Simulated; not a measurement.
# Bi2, PBE: a self-consistent calculation at fixed positions

Program: an electronic-structure code (development build), plane waves with its own PAW datasets. The system is an isolated atom, molecule or cluster in a periodic box.

## Input

Lengths are in Å, energies in eV and positions fractional. Keys for the starting density, mixing and convergence are left out.

```yaml
crystal:
  lattice:
    - [8.868904, 0.0, 0.0]
    - [0.0, 5.864129, 0.0]
    - [0.0, 0.0, 8.36106]
  atoms:
    - { symbol: Bi, position: [0.103983, 0.743592, 0.322691] }
    - { symbol: Bi, position: [0.758354, 0.645857, 0.115157] }
kpoints:
  mp_grid: { grid: [1, 1, 1], shift: [0.0, 0.0, 0.0] }
magnetization:
  spin_polarized: false
scf:
  occupations: { method: fermi_dirac }
  lower_state_search: "off"
hamiltonian:
  pseudopotentials: { kind: paw }
  xc: pbe
basis:
  ecutwfc: 420
```

## Result

- Free energy: -24788.2778 eV per cell, -12394.1389 eV per atom (its zero depends on the PAW datasets)
- Energy extrapolated to zero smearing: -24788.1762 eV per cell
- Valence electrons: 30
- k-points at the start of the run: 1
- Spin: not polarised

Electrons near each atom are the smooth valence density's integral over a sphere (radii in Å: Bi 1.40). The spheres may overlap, only waves up to 11 Å⁻¹ are summed, and the values aren't ionic charges.

| Atom | Electrons |
|---|---|
| Bi 1 | 12.63 |
| Bi 2 | 12.63 |

Long-wave Fourier components of the smooth valence density, as its integral over the cell times exp(-iG·r), in electrons:

| h k l | d, Å | Re | Im |
|---|---|---|---|
| 1 0 0 | 8.869 | 11.7 | 5.41 |
| 0 0 1 | 8.361 | 4.19 | -21.2 |
| 1 0 1 | 6.084 | -2.28 | 3.14 |
| 1 0 -1 | 6.084 | -5.30 | 21.9 |
| 0 1 0 | 5.864 | -8.03 | 22.2 |
| 1 1 0 | 4.892 | -2.93 | 2.96 |
| 1 -1 0 | 4.892 | 1.39 | -16.2 |
| 0 1 1 | 4.801 | 11.2 | 6.75 |
| 0 1 -1 | 4.801 | -21.1 | -3.23 |
| 2 0 0 | 4.434 | -7.77 | -9.12 |
| 1 1 1 | 4.222 | -5.30 | -7.81 |
| 1 1 -1 | 4.222 | -12.9 | -8.56 |
| 1 -1 1 | 4.222 | -2.89 | -0.83 |
| 1 -1 -1 | 4.222 | 20.7 | -2.29 |

This state isn't known to be the ground state.
